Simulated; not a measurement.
# Pb2V2O6, r2SCAN: a self-consistent calculation at fixed positions

Program: an electronic-structure code (development build), plane waves with its own PAW datasets. The cell matches entry 4004041 of the Crystallography Open Database, at 0.967 times its volume per atom.

## Input

Lengths are in Å, energies in eV and positions fractional. Keys for the starting density, mixing and convergence are left out.

```yaml
crystal:
  lattice:
    - [3.76109999, 0.0, 0.0]
    - [0.0, 7.52219998, 0.0]
    - [0.0, 0.0, 4.59830863]
  atoms:
    - { symbol: Pb, position: [0.0, 0.0, 0.0] }
    - { symbol: Pb, position: [0.0, 0.5, 0.0] }
    - { symbol: V, position: [0.5, 0.25, 0.5677] }
    - { symbol: V, position: [0.5, 0.75, 0.5677] }
    - { symbol: O, position: [0.5, 0.25, 0.2087] }
    - { symbol: O, position: [0.5, 0.75, 0.2087] }
    - { symbol: O, position: [0.5, 0.0, 0.6919] }
    - { symbol: O, position: [0.5, 0.5, 0.6919] }
    - { symbol: O, position: [0.0, 0.25, 0.6919] }
    - { symbol: O, position: [0.0, 0.75, 0.6919] }
kpoints:
  mp_grid: { grid: [5, 3, 4], shift: [0.5, 0.5, 0.5] }
magnetization:
  spin_polarized: true
scf:
  occupations: { method: methfessel_paxton, width: 0.022 }
hamiltonian:
  pseudopotentials: { kind: paw }
  xc: r2scan
basis:
  ecutwfc: 500
```

## Result

- Free energy: -33092.8936 eV per cell, -3309.2894 eV per atom (its zero depends on the PAW datasets)
- Energy extrapolated to zero smearing: -33092.8936 eV per cell
- Valence electrons: 90
- k-points at the start of the run: 30 (the crystal's symmetry wasn't imposed)
- Spin: collinear
- Total spin moment of the cell: about 0.0 μB

Electrons near each atom are the smooth valence density's integral over a sphere (radii in Å: Pb 1.40, V 1.40, O 0.95). The spheres may overlap, only waves up to 11 Å⁻¹ are summed, and the values aren't ionic charges. The spin moments are the program's own, from other spheres that don't overlap.

| Atom | Electrons | Spin moment, μB |
|---|---|---|
| Pb 1 | 11.96 | 0.00 |
| Pb 2 | 11.96 | 0.00 |
| V 3 | 13.56 | -0.69 |
| V 4 | 13.56 | 0.69 |
| O 5 | 5.74 | 0.08 |
| O 6 | 5.74 | -0.08 |
| O 7 | 5.77 | 0.00 |
| O 8 | 5.77 | 0.00 |
| O 9 | 5.77 | -0.01 |
| O 10 | 5.77 | 0.01 |

Long-wave Fourier components of the smooth valence density, as its integral over the cell times exp(-iG·r), in electrons:

| h k l | d, Å | Re | Im |
|---|---|---|---|
| 0 0 1 | 4.598 | -3.26 | 18.1 |
| 0 2 0 | 3.761 | -10.5 | 0.00 |
| 1 0 0 | 3.761 | -10.5 | 0.00 |
| 0 2 1 | 2.911 | 27.0 | 1.81 |
| 0 2 -1 | 2.911 | 27.0 | -1.81 |
| 1 0 1 | 2.911 | 27.0 | 1.82 |
| 1 0 -1 | 2.911 | 27.0 | -1.82 |
| 1 2 0 | 2.659 | 19.7 | 0.00 |
| 1 -2 0 | 2.659 | 19.7 | 0.00 |
| 1 2 1 | 2.302 | 5.78 | -15.3 |
| 1 2 -1 | 2.302 | 5.78 | 15.3 |
| 1 -2 1 | 2.302 | 5.78 | -15.3 |
| 1 -2 -1 | 2.302 | 5.78 | 15.3 |
| 0 0 2 | 2.299 | 2.45 | -23.4 |

This state isn't known to be the ground state.
